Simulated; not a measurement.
# Nd4Sn2Zn10, a composed functional: a self-consistent calculation at fixed positions

Program: an electronic-structure code (development build), plane waves with its own PAW datasets. The cell is strained, with displaced atoms. It was generated, and needn't be a real material.

## Input

Lengths are in Å, energies in eV and positions fractional. Keys for the starting density, mixing and convergence are left out.

```yaml
crystal:
  lattice:
    - [4.479785, 0.169418, -0.008455]
    - [1.92557, -8.02122, -0.083352]
    - [0.017227, -0.086898, -9.633586]
  atoms:
    - { symbol: Nd, position: [0.788252, 0.40019, 0.742395] }
    - { symbol: Nd, position: [0.235653, 0.602632, 0.246256] }
    - { symbol: Nd, position: [0.965294, 0.001024, 0.01193] }
    - { symbol: Nd, position: [0.011684, 0.011137, 0.497887] }
    - { symbol: Sn, position: [0.399868, 0.104167, 0.759362] }
    - { symbol: Sn, position: [0.58172, 0.88525, 0.283663] }
    - { symbol: Zn, position: [0.194981, 0.622606, 0.888412] }
    - { symbol: Zn, position: [0.8101, 0.3939, 0.405409] }
    - { symbol: Zn, position: [0.809518, 0.355918, 0.100435] }
    - { symbol: Zn, position: [0.179304, 0.652255, 0.59209] }
    - { symbol: Zn, position: [0.344892, 0.31728, 0.993887] }
    - { symbol: Zn, position: [0.62199, 0.712187, 0.49201] }
    - { symbol: Zn, position: [0.678215, 0.701255, 0.010407] }
    - { symbol: Zn, position: [0.307885, 0.333815, 0.509374] }
    - { symbol: Zn, position: [0.639726, 0.786578, 0.737572] }
    - { symbol: Zn, position: [0.378772, 0.190384, 0.253545] }
kpoints:
  mp_grid: { grid: [4, 3, 2], shift: [0.0, 0.5, 0.5] }
magnetization:
  spin_polarized: false
scf:
  occupations: { method: fermi_dirac }
  lower_state_search: "off"
hamiltonian:
  pseudopotentials: { kind: paw }
  xc:
    exchange: { pbe: { weight: 1.0, kappa: 0.84, mu: 0.2543 } }
    correlation: pbesol
basis:
  ecutwfc: 420
```

## Result

- Free energy: -75048.7644 eV per cell, -4690.5478 eV per atom (its zero depends on the PAW datasets)
- Energy extrapolated to zero smearing: -75047.4980 eV per cell
- Valence electrons: 204
- k-points at the start of the run: 12
- Spin: not polarised

Electrons near each atom are the smooth valence density's integral over a sphere (radii in Å: Nd 1.40, Sn 1.40, Zn 1.40). The spheres may overlap, only waves up to 11 Å⁻¹ are summed, and the values aren't ionic charges.

| Atom | Electrons |
|---|---|
| Nd 1 | 11.52 |
| Nd 2 | 11.53 |
| Nd 3 | 11.49 |
| Nd 4 | 11.53 |
| Sn 5 | 12.38 |
| Sn 6 | 12.55 |
| Zn 7 | 11.24 |
| Zn 8 | 11.30 |
| Zn 9 | 11.28 |
| Zn 10 | 11.32 |
| Zn 11 | 11.35 |
| Zn 12 | 11.57 |
| Zn 13 | 11.24 |
| Zn 14 | 11.33 |
| Zn 15 | 11.26 |
| Zn 16 | 11.23 |

Long-wave Fourier components of the smooth valence density, as its integral over the cell times exp(-iG·r), in electrons:

| h k l | d, Å | Re | Im |
|---|---|---|---|
| 0 0 1 | 9.632 | -4.59 | -0.62 |
| 0 1 0 | 8.087 | -15.7 | 3.29 |
| 0 1 1 | 6.252 | -8.63 | -7.05 |
| 0 1 -1 | 6.136 | 8.29 | -3.47 |
| 0 0 2 | 4.816 | 12.1 | 1.82 |
| 1 0 0 | 4.396 | -15.4 | -0.66 |
| 1 1 0 | 4.226 | -18.8 | -1.82 |
| 0 1 2 | 4.173 | -12.4 | 1.24 |
| 0 1 -2 | 4.104 | -9.35 | -1.13 |
| 0 2 0 | 4.044 | -20.0 | 2.24 |
| 1 0 -1 | 4.000 | -0.97 | 0.97 |
| 1 0 1 | 3.998 | 3.77 | 5.69 |
| 1 1 1 | 3.884 | 1.30 | 5.89 |
| 1 1 -1 | 3.857 | 2.26 | 8.71 |

This state isn't known to be the ground state.
